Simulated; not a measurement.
# Ga2Ge2Li, PBE: a self-consistent calculation at fixed positions

Program: an electronic-structure code (development build), plane waves with its own PAW datasets. The cell is a crystal's, with a point defect. It was generated, and needn't be a real material.

## Input

Lengths are in Å, energies in eV and positions fractional. Keys for the starting density, mixing and convergence are left out.

```yaml
crystal:
  lattice:
    - [4.074372, -0.093476, 0.000771]
    - [-2.118139, 3.840035, 0.030507]
    - [0.001253, 0.057954, 6.646288]
  atoms:
    - { symbol: Ga, position: [0.308616, 0.676318, 0.049336] }
    - { symbol: Ga, position: [0.650539, 0.314753, 0.557377] }
    - { symbol: Ge, position: [0.311547, 0.691003, 0.450438] }
    - { symbol: Ge, position: [0.647438, 0.282947, 0.932781] }
    - { symbol: Li, position: [0.978111, 0.969651, 0.252327] }
kpoints:
  mp_grid: { grid: [5, 5, 3], shift: [0.5, 0.0, 0.5] }
magnetization:
  spin_polarized: false
scf:
  occupations: { method: fermi_dirac }
  lower_state_search: "off"
hamiltonian:
  pseudopotentials: { kind: paw }
  xc: pbe
basis:
  ecutwfc: 420
```

## Result

- Free energy: -16361.0305 eV per cell, -3272.2061 eV per atom (its zero depends on the PAW datasets)
- Energy extrapolated to zero smearing: -16361.0072 eV per cell
- Valence electrons: 57
- k-points at the start of the run: 38
- Spin: not polarised

Electrons near each atom are the smooth valence density's integral over a sphere (radii in Å: Ga 1.40, Ge 1.40, Li 1.40). The spheres may overlap, only waves up to 11 Å⁻¹ are summed, and the values aren't ionic charges.

| Atom | Electrons |
|---|---|
| Ga 1 | 12.09 |
| Ga 2 | 12.10 |
| Ge 3 | 13.01 |
| Ge 4 | 12.94 |
| Li 5 | 2.74 |

Long-wave Fourier components of the smooth valence density, as its integral over the cell times exp(-iG·r), in electrons:

| h k l | d, Å | Re | Im |
|---|---|---|---|
| 0 0 1 | 6.646 | -0.35 | -0.69 |
| 0 1 0 | 3.790 | -12.7 | -0.30 |
| 1 -1 0 | 3.655 | -24.7 | -2.01 |
| 1 0 0 | 3.522 | -17.6 | -2.27 |
| 0 0 2 | 3.323 | 28.1 | 1.80 |
| 0 1 1 | 3.316 | 14.2 | -3.48 |
| 0 1 -1 | 3.269 | -12.0 | -0.21 |
| 1 -1 -1 | 3.212 | -10.7 | 2.81 |
| 1 -1 1 | 3.193 | 9.41 | -1.38 |
| 1 0 1 | 3.123 | -11.1 | -3.34 |
| 1 0 -1 | 3.101 | 11.0 | 4.63 |
| 0 1 2 | 2.520 | -9.85 | 2.06 |
| 0 1 -2 | 2.478 | -11.5 | -0.23 |
| 1 -1 -2 | 2.468 | -18.2 | 2.13 |

This state isn't known to be the ground state.
